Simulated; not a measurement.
# PbAgBr3, PBE: a self-consistent calculation at fixed positions

Program: an electronic-structure code (development build), plane waves with its own PAW datasets. The cell is a known structure type with other elements put in, at an estimated volume. It was generated, and needn't be a real material.

## Input

Lengths are in Å, energies in eV and positions fractional. Keys for the starting density, mixing and convergence are left out.

```yaml
crystal:
  lattice:
    - [5.308842, 0.0, 0.0]
    - [0.0, 5.308842, 0.0]
    - [0.0, 0.0, 5.308842]
  atoms:
    - { symbol: Pb, position: [0.5, 0.5, 0.5] }
    - { symbol: Ag, position: [0.0, 0.0, 0.0] }
    - { symbol: Br, position: [0.0, 0.5, 0.5] }
    - { symbol: Br, position: [0.5, 0.0, 0.5] }
    - { symbol: Br, position: [0.5, 0.5, 0.0] }
kpoints:
  mp_grid: { grid: [4, 4, 4], shift: [0.5, 0.5, 0.5] }
magnetization:
  spin_polarized: false
scf:
  occupations: { method: methfessel_paxton, width: 0.0155 }
  lower_state_search: "off"
hamiltonian:
  pseudopotentials: { kind: paw }
  xc: pbe
basis:
  ecutwfc: 420
```

## Result

- Free energy: -27846.5190 eV per cell, -5569.3038 eV per atom (its zero depends on the PAW datasets)
- Energy extrapolated to zero smearing: -27846.5189 eV per cell
- Valence electrons: 54
- k-points at the start of the run: 4
- Spin: not polarised

Electrons near each atom are the smooth valence density's integral over a sphere (radii in Å: Pb 1.40, Ag 1.40, Br 1.40). The spheres may overlap, only waves up to 11 Å⁻¹ are summed, and the values aren't ionic charges.

| Atom | Electrons |
|---|---|
| Pb 1 | 12.20 |
| Ag 2 | 17.66 |
| Br 3 | 6.17 |
| Br 4 | 6.17 |
| Br 5 | 6.17 |

Long-wave Fourier components of the smooth valence density, as its integral over the cell times exp(-iG·r), in electrons:

| h k l | d, Å | Re | Im |
|---|---|---|---|
| 0 0 1 | 5.309 | 0.05 | 0.00 |
| 0 1 0 | 5.309 | 0.05 | 0.00 |
| 1 0 0 | 5.309 | 0.05 | 0.00 |
| 0 1 1 | 3.754 | 19.4 | 0.00 |
| 0 1 -1 | 3.754 | 19.4 | 0.00 |
| 1 0 1 | 3.754 | 19.4 | 0.00 |
| 1 0 -1 | 3.754 | 19.4 | 0.00 |
| 1 1 0 | 3.754 | 19.4 | 0.00 |
| 1 -1 0 | 3.754 | 19.4 | 0.00 |
| 1 1 1 | 3.065 | 14.1 | 0.00 |
| 1 1 -1 | 3.065 | 14.1 | 0.00 |
| 1 -1 1 | 3.065 | 14.1 | 0.00 |
| 1 -1 -1 | 3.065 | 14.1 | 0.00 |
| 0 0 2 | 2.654 | 24.7 | 0.00 |

This state isn't known to be the ground state.
